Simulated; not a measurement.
# ZnSnNa2S4, a composed functional: a self-consistent calculation at fixed positions

Program: an electronic-structure code (development build), plane waves with its own PAW datasets. The cell is a known structure type with other elements put in, then strained and with its atoms displaced. It was generated, and needn't be a real material.

## Input

Lengths are in Å, energies in eV and positions fractional. Keys for the starting density, mixing and convergence are left out.

```yaml
crystal:
  lattice:
    - [4.563943, 4.486841, -0.122825]
    - [4.594046, -4.5165, 0.371016]
    - [4.460975, 0.230248, -4.695326]
  atoms:
    - { symbol: Zn, position: [0.996555, 0.007603, 0.510179] }
    - { symbol: Sn, position: [0.276775, 0.763673, 0.944078] }
    - { symbol: Na, position: [0.762083, 0.167457, 0.020944] }
    - { symbol: Na, position: [0.511556, 0.433514, 0.553255] }
    - { symbol: S, position: [0.618452, 0.893387, 0.986875] }
    - { symbol: S, position: [0.11009, 0.345202, 0.049019] }
    - { symbol: S, position: [0.32193, 0.065418, 0.587766] }
    - { symbol: S, position: [0.901134, 0.689895, 0.435808] }
kpoints:
  mp_grid: { grid: [4, 3, 4], shift: [0.0, 0.0, 0.0] }
magnetization:
  spin_polarized: false
scf:
  occupations: { method: tetrahedron }
  lower_state_search: "off"
hamiltonian:
  pseudopotentials: { kind: paw }
  xc: { exchange: { rpbe: 0.23, slater: 0.77 }, correlation: lda }
basis:
  ecutwfc: 420
```

## Result

- Free energy: -15679.7050 eV per cell, -1959.9631 eV per atom (its zero depends on the PAW datasets)
- Valence electrons: 68
- k-points at the start of the run: 26
- Spin: not polarised

Electrons near each atom are the smooth valence density's integral over a sphere (radii in Å: Zn 1.40, Sn 1.40, Na 1.40, S 1.32). The spheres may overlap, only waves up to 11 Å⁻¹ are summed, and the values aren't ionic charges.

| Atom | Electrons |
|---|---|
| Zn 1 | 11.11 |
| Sn 2 | 12.37 |
| Na 3 | 8.54 |
| Na 4 | 8.38 |
| S 5 | 5.33 |
| S 6 | 5.24 |
| S 7 | 5.51 |
| S 8 | 5.24 |

Long-wave Fourier components of the smooth valence density, as its integral over the cell times exp(-iG·r), in electrons:

| h k l | d, Å | Re | Im |
|---|---|---|---|
| 0 1 0 | 5.627 | 11.9 | 2.42 |
| 1 0 1 | 5.420 | 0.84 | -8.76 |
| 1 0 0 | 5.226 | 3.22 | -3.66 |
| 0 1 1 | 5.076 | -1.96 | 6.01 |
| 0 0 1 | 4.794 | 1.18 | 5.48 |
| 1 1 1 | 4.575 | -0.03 | 4.20 |
| 1 -1 0 | 4.483 | 0.42 | 2.25 |
| 1 -1 1 | 3.461 | -27.2 | 19.0 |
| 1 1 0 | 3.397 | 18.8 | 1.92 |
| 1 1 2 | 3.228 | 18.0 | 2.55 |
| 0 2 1 | 3.206 | -26.3 | 2.71 |
| 2 0 1 | 3.198 | -29.1 | -6.54 |
| 1 -1 -1 | 3.115 | -30.5 | 17.2 |
| 0 1 -1 | 2.996 | 2.51 | 2.27 |

This state isn't known to be the ground state.
